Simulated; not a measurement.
# NbCl2, LDA with spin-orbit coupling: a self-consistent calculation at fixed positions

Program: an electronic-structure code (development build), plane waves with its own PAW datasets. The cell is a known structure type with other elements put in, then strained and with its atoms displaced. It was generated, and needn't be a real material.

## Input

Lengths are in Å, energies in eV and positions fractional. Keys for the starting density, mixing and convergence are left out.

```yaml
crystal:
  lattice:
    - [1.854277, 3.177738, -0.021921]
    - [-1.841424, 3.170318, 0.01746]
    - [-0.063775, -0.004171, 5.979578]
  atoms:
    - { symbol: Nb, position: [0.935153, 0.057347, 0.012291], spin: 1, spin_axis: [-0.01066, -0.0007, 0.99994] }
    - { symbol: Cl, position: [0.367204, 0.299933, 0.254059] }
    - { symbol: Cl, position: [0.664005, 0.668048, 0.749937] }
kpoints:
  mp_grid: { grid: [6, 6, 3], shift: [0.0, 0.0, 0.5] }
magnetization:
  noncollinear: true
  spin_orbit: true
scf:
  occupations: { method: fermi_dirac }
hamiltonian:
  pseudopotentials: { kind: paw_fr }
  xc: lda
basis:
  ecutwfc: 420
```

## Result

- Free energy: -6533.5612 eV per cell, -2177.8537 eV per atom (its zero depends on the PAW datasets)
- Energy extrapolated to zero smearing: -6533.5099 eV per cell
- Valence electrons: 27
- k-points at the start of the run: 108
- Spin: spinor wavefunctions, with every site's spin moment under 0.01 μB

Electrons near each atom are the smooth valence density's integral over a sphere (radii in Å: Nb 1.40, Cl 1.28). The spheres may overlap, only waves up to 11 Å⁻¹ are summed, and the values aren't ionic charges.

| Atom | Electrons |
|---|---|
| Nb 1 | 11.25 |
| Cl 2 | 6.28 |
| Cl 3 | 6.22 |

Long-wave Fourier components of the smooth valence density, as its integral over the cell times exp(-iG·r), in electrons:

| h k l | d, Å | Re | Im |
|---|---|---|---|
| 0 0 1 | 5.979 | 10.5 | -0.81 |
| 1 0 0 | 3.199 | 2.16 | 3.35 |
| 0 1 0 | 3.188 | 3.73 | -2.87 |
| 1 1 0 | 3.174 | 3.48 | 0.33 |
| 0 0 2 | 2.989 | -0.21 | -0.89 |
| 1 0 -1 | 2.843 | 10.7 | 2.57 |
| 0 1 1 | 2.834 | -0.04 | -3.27 |
| 1 1 -1 | 2.805 | 0.84 | 0.71 |
| 1 1 1 | 2.802 | 11.6 | -0.25 |
| 1 0 1 | 2.798 | 0.98 | 2.65 |
| 0 1 -1 | 2.792 | 11.6 | -1.13 |
| 1 0 -2 | 2.205 | 5.94 | 2.20 |
| 0 1 2 | 2.200 | 5.38 | -2.09 |
| 1 1 -2 | 2.178 | 6.11 | 0.93 |

This state isn't known to be the ground state.
